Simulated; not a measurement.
# S4Sm6Cs2, PBE +U: a self-consistent calculation at fixed positions

Program: an electronic-structure code (development build), plane waves with its own PAW datasets. The cell is a known structure type with other elements put in, at an estimated volume. It was generated, and needn't be a real material.

## Input

Lengths are in Å, energies in eV and positions fractional. Keys for the starting density, mixing and convergence are left out.

```yaml
crystal:
  lattice:
    - [6.54949414, 0.0, 0.0]
    - [-6.54949414, 11.34405799, 0.0]
    - [0.0, 0.0, 5.37329335]
  atoms:
    - { symbol: S, position: [0.6667, 0.16665, 0.293] }
    - { symbol: S, position: [0.6667, 0.66665, 0.293] }
    - { symbol: S, position: [0.3333, 0.33335, 0.707] }
    - { symbol: S, position: [0.3333, 0.83335, 0.707] }
    - { symbol: Sm, position: [0.5, 0.0, 0.0], spin: 5.0 }
    - { symbol: Sm, position: [0.5, 0.5, 0.0], spin: 5.0 }
    - { symbol: Sm, position: [0.0, 0.25, 0.0], spin: 5.0 }
    - { symbol: Sm, position: [0.0, 0.75, 0.0], spin: 5.0 }
    - { symbol: Sm, position: [0.5, 0.25, 0.0], spin: 5.0 }
    - { symbol: Sm, position: [0.5, 0.75, 0.0], spin: 5.0 }
    - { symbol: Cs, position: [0.0, 0.0, 0.5] }
    - { symbol: Cs, position: [0.0, 0.5, 0.5] }
kpoints:
  mp_grid: { grid: [3, 2, 4], shift: [0.0, 0.5, 0.5] }
magnetization:
  spin_polarized: true
scf:
  occupations: { method: fermi_dirac, width: 0.0972 }
hamiltonian:
  pseudopotentials: { kind: paw }
  xc: pbe
  hubbard:
    projectors: all-electron-ortho-atomic
    sites: [{ species: Sm, l: f, u_eff: 5.76 }]
basis:
  ecutwfc: 420
```

## Result

- Free energy: -64415.5742 eV per cell, -5367.9645 eV per atom (its zero depends on the PAW datasets)
- Energy extrapolated to zero smearing: -64415.4621 eV per cell
- Valence electrons: 138
- k-points at the start of the run: 12
- Spin: collinear
- Total spin moment of the cell: about 38.9 μB

Electrons near each atom are the smooth valence density's integral over a sphere (radii in Å: S 1.32, Sm 1.40, Cs 1.40). The spheres may overlap, only waves up to 11 Å⁻¹ are summed, and the values aren't ionic charges. The spin moments are the program's own, from other spheres that don't overlap.

| Atom | Electrons | Spin moment, μB |
|---|---|---|
| S 1 | 5.66 | -0.04 |
| S 2 | 5.66 | -0.04 |
| S 3 | 5.66 | -0.04 |
| S 4 | 5.66 | -0.04 |
| Sm 5 | 14.14 | 5.75 |
| Sm 6 | 14.14 | 5.75 |
| Sm 7 | 14.14 | 5.75 |
| Sm 8 | 14.14 | 5.75 |
| Sm 9 | 14.14 | 5.75 |
| Sm 10 | 14.14 | 5.75 |
| Cs 11 | 6.69 | 0.05 |
| Cs 12 | 6.69 | 0.05 |

Long-wave Fourier components of the smooth valence density, as its integral over the cell times exp(-iG·r), in electrons:

| h k l | d, Å | Re | Im |
|---|---|---|---|
| 0 2 0 | 5.672 | -23.4 | 0.00 |
| 1 0 0 | 5.672 | -23.3 | 0.00 |
| 1 -2 0 | 5.672 | -23.4 | 0.00 |
| 0 0 1 | 5.373 | 59.9 | 0.00 |
| 0 2 1 | 3.901 | -41.9 | 0.00 |
| 0 2 -1 | 3.901 | -15.6 | 0.00 |
| 1 0 1 | 3.901 | -15.6 | 0.00 |
| 1 0 -1 | 3.901 | -41.9 | 0.00 |
| 1 -2 1 | 3.901 | -41.9 | 0.00 |
| 1 -2 -1 | 3.901 | -15.6 | 0.00 |
| 1 2 0 | 3.275 | 0.77 | 0.00 |
| 1 -4 0 | 3.275 | 0.77 | 0.00 |
| 2 -2 0 | 3.275 | 0.76 | 0.00 |
| 0 4 0 | 2.836 | 50.7 | 0.00 |

This state isn't known to be the ground state. An open f shell has many self-consistent states, and a run often ends in a higher one.
